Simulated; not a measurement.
# ZnMg2, PBEsol: a self-consistent calculation at fixed positions

Program: an electronic-structure code (development build), plane waves with its own PAW datasets. The cell is a known structure type with other elements put in, then strained and with its atoms displaced. It was generated, and needn't be a real material.

## Input

Lengths are in Å, energies in eV and positions fractional. Keys for the starting density, mixing and convergence are left out.

```yaml
crystal:
  lattice:
    - [0.030106, 2.99069, 2.993507]
    - [3.033873, 0.020655, 3.002959]
    - [3.023868, 2.990137, 0.030659]
  atoms:
    - { symbol: Zn, position: [0.015901, 0.974546, 0.970702] }
    - { symbol: Mg, position: [0.255224, 0.24473, 0.217837] }
    - { symbol: Mg, position: [0.71874, 0.78383, 0.76438] }
kpoints:
  mp_grid: { grid: [5, 5, 5], shift: [0.0, 0.5, 0.0] }
magnetization:
  spin_polarized: false
scf:
  occupations: { method: fermi_dirac, width: 0.0129 }
  lower_state_search: "off"
hamiltonian:
  pseudopotentials: { kind: paw }
  xc: pbesol
basis:
  ecutwfc: 420
```

## Result

- Free energy: -7104.1958 eV per cell, -2368.0653 eV per atom (its zero depends on the PAW datasets)
- Energy extrapolated to zero smearing: -7104.1956 eV per cell
- Valence electrons: 32
- k-points at the start of the run: 63
- Spin: not polarised

Electrons near each atom are the smooth valence density's integral over a sphere (radii in Å: Zn 1.40, Mg 1.40). The spheres may overlap, only waves up to 11 Å⁻¹ are summed, and the values aren't ionic charges.

| Atom | Electrons |
|---|---|
| Zn 1 | 11.64 |
| Mg 2 | 9.22 |
| Mg 3 | 9.21 |

Long-wave Fourier components of the smooth valence density, as its integral over the cell times exp(-iG·r), in electrons:

| h k l | d, Å | Re | Im |
|---|---|---|---|
| 1 1 1 | 3.486 | 6.49 | 2.11 |
| 0 1 0 | 3.454 | 10.8 | 1.30 |
| 1 0 0 | 3.440 | 7.27 | -1.06 |
| 0 0 1 | 3.439 | 11.1 | 1.79 |
| 0 1 1 | 3.014 | -5.71 | 3.34 |
| 1 1 0 | 2.983 | -5.73 | 0.62 |
| 1 0 1 | 2.980 | -5.60 | -1.23 |
| 1 2 1 | 2.134 | 17.5 | 2.13 |
| 1 1 2 | 2.126 | 17.3 | 3.93 |
| 2 1 1 | 2.116 | 18.2 | 2.48 |
| 1 -1 0 | 2.112 | 17.7 | 0.27 |
| 1 0 -1 | 2.106 | 17.7 | -1.55 |
| 0 1 -1 | 2.101 | 18.3 | -1.88 |
| 1 2 2 | 1.825 | 9.23 | 3.29 |

This state isn't known to be the ground state.
